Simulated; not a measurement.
# NaO3Fe2, PBE0: a self-consistent calculation at fixed positions

Program: an electronic-structure code (development build), plane waves with its own PAW datasets. The cell is strained, with displaced atoms. It was generated, and needn't be a real material.

## Input

Lengths are in Å, energies in eV and positions fractional. Keys for the starting density, mixing and convergence are left out.

```yaml
crystal:
  lattice:
    - [3.09909, -0.080569, 0.037879]
    - [-1.61932, 2.668903, -0.00838]
    - [0.096693, 0.031125, 7.476783]
  atoms:
    - { symbol: Na, position: [0.992847, 0.991982, 0.503124] }
    - { symbol: O, position: [0.327912, 0.655979, 0.66422] }
    - { symbol: O, position: [0.68282, 0.341943, 0.334314] }
    - { symbol: O, position: [0.054014, 0.037673, 0.992733] }
    - { symbol: Fe, position: [0.296676, 0.651034, 0.171982], spin: 4.0 }
    - { symbol: Fe, position: [0.672291, 0.328629, 0.831741], spin: 4.0 }
kpoints:
  mp_grid: { grid: [7, 7, 3], shift: [0, 0, 0] }
magnetization:
  spin_polarized: true
scf:
  occupations: { method: fermi_dirac }
hamiltonian:
  pseudopotentials: { kind: paw }
  xc: pbe0
basis:
  ecutwfc: 420
```

## Result

- Free energy: -12147.8249 eV per cell, -2024.6375 eV per atom (its zero depends on the PAW datasets)
- Energy extrapolated to zero smearing: -12147.8243 eV per cell
- Valence electrons: 59
- k-points at the start of the run: 74
- Spin: collinear
- Total spin moment of the cell: about 9.0 μB

Electrons near each atom are the smooth valence density's integral over a sphere (radii in Å: Na 1.40, O 0.95, Fe 1.40). The spheres may overlap, only waves up to 11 Å⁻¹ are summed, and the values aren't ionic charges. The spin moments are the program's own, from other spheres that don't overlap.

| Atom | Electrons | Spin moment, μB |
|---|---|---|
| Na 1 | 9.06 | 0.00 |
| O 2 | 5.69 | 0.34 |
| O 3 | 5.71 | 0.30 |
| O 4 | 5.75 | 0.29 |
| Fe 5 | 15.32 | 3.66 |
| Fe 6 | 15.34 | 3.79 |

Long-wave Fourier components of the smooth valence density, as its integral over the cell times exp(-iG·r), in electrons:

| h k l | d, Å | Re | Im |
|---|---|---|---|
| 0 0 1 | 7.475 | 5.63 | 0.20 |
| 0 0 2 | 3.737 | -6.00 | 0.40 |
| 1 -1 0 | 2.730 | -6.07 | -0.70 |
| 0 1 0 | 2.626 | -5.23 | -1.37 |
| 1 0 0 | 2.607 | -1.28 | -1.70 |
| 1 -1 1 | 2.579 | 2.64 | 0.29 |
| 1 -1 -1 | 2.550 | -14.4 | -1.98 |
| 0 0 3 | 2.492 | -14.4 | 1.71 |
| 0 1 1 | 2.485 | 3.97 | -0.43 |
| 1 0 1 | 2.482 | -14.3 | -3.23 |
| 0 1 -1 | 2.470 | -14.4 | -3.03 |
| 1 0 -1 | 2.442 | 5.56 | -0.31 |
| 1 -1 2 | 2.223 | 34.5 | -0.32 |
| 1 -1 -2 | 2.186 | -1.21 | -0.79 |

This state isn't known to be the ground state. A hybrid can settle in a wrong state on a partly filled d or f shell, so these values are doubtful.
